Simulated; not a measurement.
# La4P2Zn10, RPBE: a self-consistent calculation at fixed positions

Program: an electronic-structure code (development build), plane waves with its own PAW datasets. The cell is a known structure type with other elements put in, at an estimated volume, with no exact symmetry. It was generated, and needn't be a real material.

## Input

Lengths are in Å, energies in eV and positions fractional. Keys for the starting density, mixing and convergence are left out.

```yaml
crystal:
  lattice:
    - [4.36362771, -0.04198705, -0.00372099]
    - [2.25941485, -8.10257215, -0.01928029]
    - [0.00749377, -0.01897867, -8.92565094]
  atoms:
    - { symbol: La, position: [0.812071, 0.399597, 0.745576] }
    - { symbol: La, position: [0.199803, 0.626927, 0.256081] }
    - { symbol: La, position: [0.05095, 0.006191, 0.012268] }
    - { symbol: La, position: [0.957802, 0.000349, 0.485314] }
    - { symbol: P, position: [0.483564, 0.117023, 0.783046] }
    - { symbol: P, position: [0.535237, 0.847953, 0.230213] }
    - { symbol: Zn, position: [0.180878, 0.61783, 0.908532] }
    - { symbol: Zn, position: [0.74914, 0.399877, 0.354951] }
    - { symbol: Zn, position: [0.900701, 0.382672, 0.102405] }
    - { symbol: Zn, position: [0.176188, 0.655538, 0.587417] }
    - { symbol: Zn, position: [0.284624, 0.329554, 0.949867] }
    - { symbol: Zn, position: [0.662997, 0.69348, 0.472228] }
    - { symbol: Zn, position: [0.614376, 0.702485, 0.00127] }
    - { symbol: Zn, position: [0.348236, 0.314663, 0.536844] }
    - { symbol: Zn, position: [0.632652, 0.787699, 0.717057] }
    - { symbol: Zn, position: [0.372958, 0.203884, 0.21311] }
kpoints:
  mp_grid: { grid: [4, 3, 2], shift: [0.5, 0.0, 0.0] }
magnetization:
  spin_polarized: false
scf:
  occupations: { method: methfessel_paxton, width: 0.1105 }
  lower_state_search: "off"
hamiltonian:
  pseudopotentials: { kind: paw }
  xc: rpbe
basis:
  ecutwfc: 420
```

## Result

- Free energy: -59805.4921 eV per cell, -3737.8433 eV per atom (its zero depends on the PAW datasets)
- Energy extrapolated to zero smearing: -59805.4904 eV per cell
- Valence electrons: 174
- k-points at the start of the run: 12
- Spin: not polarised

Electrons near each atom are the smooth valence density's integral over a sphere (radii in Å: La 1.40, P 1.39, Zn 1.40). The spheres may overlap, only waves up to 11 Å⁻¹ are summed, and the values aren't ionic charges.

| Atom | Electrons |
|---|---|
| La 1 | 8.35 |
| La 2 | 8.45 |
| La 3 | 8.25 |
| La 4 | 8.19 |
| P 5 | 4.48 |
| P 6 | 4.66 |
| Zn 7 | 11.50 |
| Zn 8 | 11.41 |
| Zn 9 | 11.72 |
| Zn 10 | 11.50 |
| Zn 11 | 11.92 |
| Zn 12 | 11.69 |
| Zn 13 | 11.57 |
| Zn 14 | 11.26 |
| Zn 15 | 11.33 |
| Zn 16 | 11.24 |

Long-wave Fourier components of the smooth valence density, as its integral over the cell times exp(-iG·r), in electrons:

| h k l | d, Å | Re | Im |
|---|---|---|---|
| 0 0 1 | 8.926 | 3.07 | -1.25 |
| 0 1 0 | 8.080 | -33.2 | 5.45 |
| 0 1 1 | 6.003 | -16.1 | -7.46 |
| 0 1 -1 | 5.978 | 13.5 | -7.64 |
| 0 0 2 | 4.463 | 21.1 | -2.62 |
| 1 1 0 | 4.233 | -16.7 | -2.96 |
| 1 0 0 | 4.192 | -6.90 | -4.87 |
| 0 2 0 | 4.040 | -30.0 | 1.81 |
| 0 1 2 | 3.914 | -7.20 | 0.94 |
| 0 1 -2 | 3.900 | -5.21 | 13.1 |
| 1 1 1 | 3.829 | -18.1 | -10.9 |
| 1 1 -1 | 3.821 | 2.35 | -3.10 |
| 1 0 1 | 3.795 | 8.58 | -12.0 |
| 1 0 -1 | 3.794 | 2.92 | -9.04 |

This state isn't known to be the ground state.
